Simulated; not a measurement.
# Cd6As4, PBE: a self-consistent calculation at fixed positions

Program: an electronic-structure code (development build), plane waves with its own PAW datasets. The cell is a known structure type with other elements put in, at an estimated volume. It was generated, and needn't be a real material.

## Input

Lengths are in Å, energies in eV and positions fractional. Keys for the starting density, mixing and convergence are left out.

```yaml
crystal:
  lattice:
    - [6.195898, 0.0, 0.0]
    - [0.0, 6.195898, 0.0]
    - [0.0, 0.0, 6.195898]
  atoms:
    - { symbol: Cd, position: [0.0, 0.5, 0.5] }
    - { symbol: Cd, position: [0.0, 0.5, 0.0] }
    - { symbol: Cd, position: [0.5, 0.0, 0.5] }
    - { symbol: Cd, position: [0.0, 0.0, 0.5] }
    - { symbol: Cd, position: [0.5, 0.0, 0.0] }
    - { symbol: Cd, position: [0.5, 0.5, 0.0] }
    - { symbol: As, position: [0.25, 0.25, 0.25] }
    - { symbol: As, position: [0.25, 0.75, 0.75] }
    - { symbol: As, position: [0.75, 0.75, 0.25] }
    - { symbol: As, position: [0.75, 0.25, 0.75] }
kpoints:
  mp_grid: { grid: [3, 3, 3], shift: [0.5, 0.5, 0.5] }
magnetization:
  spin_polarized: false
scf:
  occupations: { method: fermi_dirac, width: 0.0302 }
  lower_state_search: "off"
hamiltonian:
  pseudopotentials: { kind: paw }
  xc: pbe
basis:
  ecutwfc: 420
```

## Result

- Free energy: -68949.9140 eV per cell, -6894.9914 eV per atom (its zero depends on the PAW datasets)
- Energy extrapolated to zero smearing: -68949.9052 eV per cell
- Valence electrons: 180
- k-points at the start of the run: 4
- Spin: not polarised

Electrons near each atom are the smooth valence density's integral over a sphere (radii in Å: Cd 1.40, As 1.40). The spheres may overlap, only waves up to 11 Å⁻¹ are summed, and the values aren't ionic charges.

| Atom | Electrons |
|---|---|
| Cd 1 | 18.80 |
| Cd 2 | 18.80 |
| Cd 3 | 18.80 |
| Cd 4 | 18.80 |
| Cd 5 | 18.80 |
| Cd 6 | 18.80 |
| As 7 | 14.18 |
| As 8 | 14.18 |
| As 9 | 14.18 |
| As 10 | 14.18 |

Long-wave Fourier components of the smooth valence density, as its integral over the cell times exp(-iG·r), in electrons:

| h k l | d, Å | Re | Im |
|---|---|---|---|
| 0 1 1 | 4.381 | -32.3 | 0.00 |
| 0 1 -1 | 4.381 | -32.3 | 0.00 |
| 1 0 1 | 4.381 | -32.3 | 0.00 |
| 1 0 -1 | 4.381 | -32.3 | 0.00 |
| 1 1 0 | 4.381 | -32.3 | 0.00 |
| 1 -1 0 | 4.381 | -32.3 | 0.00 |
| 1 1 1 | 3.577 | 0.00 | 44.8 |
| 1 1 -1 | 3.577 | 0.00 | -44.8 |
| 1 -1 1 | 3.577 | 0.00 | -44.8 |
| 1 -1 -1 | 3.577 | 0.00 | 44.8 |
| 0 0 2 | 3.098 | 41.3 | 0.00 |
| 0 2 0 | 3.098 | 41.3 | 0.00 |
| 2 0 0 | 3.098 | 41.3 | 0.00 |
| 1 1 2 | 2.530 | -23.6 | 0.00 |

This state isn't known to be the ground state.
